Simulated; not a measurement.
# I2Sb2S4Mn2, PBE +U: a self-consistent calculation at fixed positions

Program: an electronic-structure code (development build), plane waves with its own PAW datasets. The cell is a known structure type with other elements put in, at an estimated volume. It was generated, and needn't be a real material.

## Input

Lengths are in Å, energies in eV and positions fractional. Keys for the starting density, mixing and convergence are left out.

```yaml
crystal:
  lattice:
    - [0.0, 3.988694, 0.0]
    - [6.581606, -1.994347, 0.0]
    - [0.22135, 0.0, -9.984355]
  atoms:
    - { symbol: I, position: [0.36336, 0.72672, 0.9229] }
    - { symbol: I, position: [0.63664, 0.27328, 0.0771] }
    - { symbol: Sb, position: [0.29385, 0.5877, 0.31524] }
    - { symbol: Sb, position: [0.70615, 0.4123, 0.68476] }
    - { symbol: S, position: [0.07442, 0.14884, 0.74199] }
    - { symbol: S, position: [0.92558, 0.85116, 0.25801] }
    - { symbol: S, position: [0.3611, 0.7222, 0.55477] }
    - { symbol: S, position: [0.6389, 0.2778, 0.44523] }
    - { symbol: Mn, position: [0.0, 0.0, 0.5], spin: 4.5 }
    - { symbol: Mn, position: [0.0, 0.0, 0.0], spin: 4.5 }
kpoints:
  mp_grid: { grid: [5, 3, 2], shift: [0.0, 0.0, 0.0] }
magnetization:
  spin_polarized: true
  magnetic_field: 12.39
scf:
  occupations: { method: fermi_dirac }
hamiltonian:
  pseudopotentials: { kind: paw }
  xc: pbe
  hubbard:
    projectors: all-electron-ortho-atomic
    sites: [{ species: Mn, l: d, u_eff: 6.68 }]
basis:
  ecutwfc: 420
```

## Result

- Free energy: -39402.2278 eV per cell, -3940.2228 eV per atom (its zero depends on the PAW datasets)
- Energy extrapolated to zero smearing: -39402.2275 eV per cell
- Valence electrons: 118
- k-points at the start of the run: 16
- Spin: collinear
- Total spin moment of the cell: about 10.0 μB

Electrons near each atom are the smooth valence density's integral over a sphere (radii in Å: I 1.40, Sb 1.40, S 1.32, Mn 1.40). The spheres may overlap, only waves up to 11 Å⁻¹ are summed, and the values aren't ionic charges. The spin moments are the program's own, from other spheres that don't overlap.

| Atom | Electrons | Spin moment, μB |
|---|---|---|
| I 1 | 15.16 | 0.01 |
| I 2 | 15.16 | 0.01 |
| Sb 3 | 12.82 | 0.01 |
| Sb 4 | 12.82 | 0.01 |
| S 5 | 5.26 | 0.00 |
| S 6 | 5.26 | 0.00 |
| S 7 | 5.25 | 0.00 |
| S 8 | 5.25 | 0.00 |
| Mn 9 | 13.68 | 4.58 |
| Mn 10 | 13.79 | 4.61 |

Long-wave Fourier components of the smooth valence density, as its integral over the cell times exp(-iG·r), in electrons:

| h k l | d, Å | Re | Im |
|---|---|---|---|
| 0 0 1 | 9.984 | 6.25 | 0.00 |
| 0 1 0 | 6.580 | 4.81 | 0.00 |
| 0 1 1 | 5.551 | 8.99 | 0.00 |
| 0 1 -1 | 5.439 | 2.89 | 0.00 |
| 0 0 2 | 4.992 | 22.9 | 0.00 |
| 0 1 2 | 4.020 | 4.04 | 0.00 |
| 0 1 -2 | 3.935 | 52.3 | 0.00 |
| 1 0 0 | 3.817 | 3.44 | 0.00 |
| 1 -1 0 | 3.817 | 3.44 | 0.00 |
| 1 0 1 | 3.573 | -12.1 | 0.00 |
| 1 -1 -1 | 3.573 | -12.1 | 0.00 |
| 1 0 -1 | 3.558 | -2.87 | 0.00 |
| 1 -1 1 | 3.558 | -2.87 | 0.00 |
| 0 0 3 | 3.328 | 18.2 | 0.00 |

This state isn't known to be the ground state.
